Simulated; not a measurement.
# Ba2CoMoO6, LDA: a self-consistent calculation at fixed positions

Program: an electronic-structure code (development build), plane waves with its own PAW datasets. The cell is a known structure type with other elements put in, at an estimated volume. It was generated, and needn't be a real material.

## Input

Lengths are in Å, energies in eV and positions fractional. Keys for the starting density, mixing and convergence are left out.

```yaml
crystal:
  lattice:
    - [0.0, 4.00551, 4.00551]
    - [4.00551, 0.0, 4.00551]
    - [4.00551, 4.00551, 0.0]
  atoms:
    - { symbol: Ba, position: [0.25, 0.25, 0.25] }
    - { symbol: Ba, position: [0.75, 0.75, 0.75] }
    - { symbol: Co, position: [0.5, 0.5, 0.5] }
    - { symbol: Mo, position: [0.0, 0.0, 0.0] }
    - { symbol: O, position: [0.7568, 0.2432, 0.2432] }
    - { symbol: O, position: [0.2432, 0.7568, 0.2432] }
    - { symbol: O, position: [0.2432, 0.7568, 0.7568] }
    - { symbol: O, position: [0.7568, 0.2432, 0.7568] }
    - { symbol: O, position: [0.2432, 0.2432, 0.7568] }
    - { symbol: O, position: [0.7568, 0.7568, 0.2432] }
kpoints:
  mp_grid: { grid: [4, 4, 4], shift: [0.0, 0.0, 0.0] }
magnetization:
  spin_polarized: true
  magnetic_field: -30.52
scf:
  occupations: { method: fermi_dirac }
hamiltonian:
  pseudopotentials: { kind: paw }
  xc: lda
basis:
  ecutwfc: 420
```

## Result

- Free energy: -24804.4714 eV per cell, -2480.4471 eV per atom (its zero depends on the PAW datasets)
- Energy extrapolated to zero smearing: -24804.4093 eV per cell
- Valence electrons: 87
- k-points at the start of the run: 8
- Spin: collinear
- Total spin moment of the cell: about -3.0 μB

Electrons near each atom are the smooth valence density's integral over a sphere (radii in Å: Ba 1.40, Co 1.39, Mo 1.40, O 0.95). The spheres may overlap, only waves up to 11 Å⁻¹ are summed, and the values aren't ionic charges. The spin moments are the program's own, from other spheres that don't overlap.

| Atom | Electrons | Spin moment, μB |
|---|---|---|
| Ba 1 | 7.40 | 0.00 |
| Ba 2 | 7.40 | 0.00 |
| Co 3 | 16.73 | -2.48 |
| Mo 4 | 13.56 | 0.06 |
| O 5 | 5.68 | -0.08 |
| O 6 | 5.68 | -0.08 |
| O 7 | 5.68 | -0.08 |
| O 8 | 5.68 | -0.08 |
| O 9 | 5.68 | -0.08 |
| O 10 | 5.68 | -0.08 |

Long-wave Fourier components of the smooth valence density, as its integral over the cell times exp(-iG·r), in electrons:

| h k l | d, Å | Re | Im |
|---|---|---|---|
| 0 0 1 | 4.625 | -2.86 | 0.00 |
| 0 1 0 | 4.625 | -2.86 | 0.00 |
| 1 0 0 | 4.625 | -2.86 | 0.00 |
| 1 1 1 | 4.625 | -2.86 | 0.00 |
| 0 1 1 | 4.005 | 23.3 | 0.00 |
| 1 0 1 | 4.005 | 23.3 | 0.00 |
| 1 1 0 | 4.005 | 23.3 | 0.00 |
| 0 1 -1 | 2.832 | 16.7 | 0.00 |
| 1 0 -1 | 2.832 | 16.7 | 0.00 |
| 1 1 2 | 2.832 | 16.7 | 0.00 |
| 1 2 1 | 2.832 | 16.7 | 0.00 |
| 1 -1 0 | 2.832 | 16.7 | 0.00 |
| 2 1 1 | 2.832 | 16.7 | 0.00 |
| 0 1 2 | 2.415 | -5.52 | 0.00 |

This state isn't known to be the ground state.
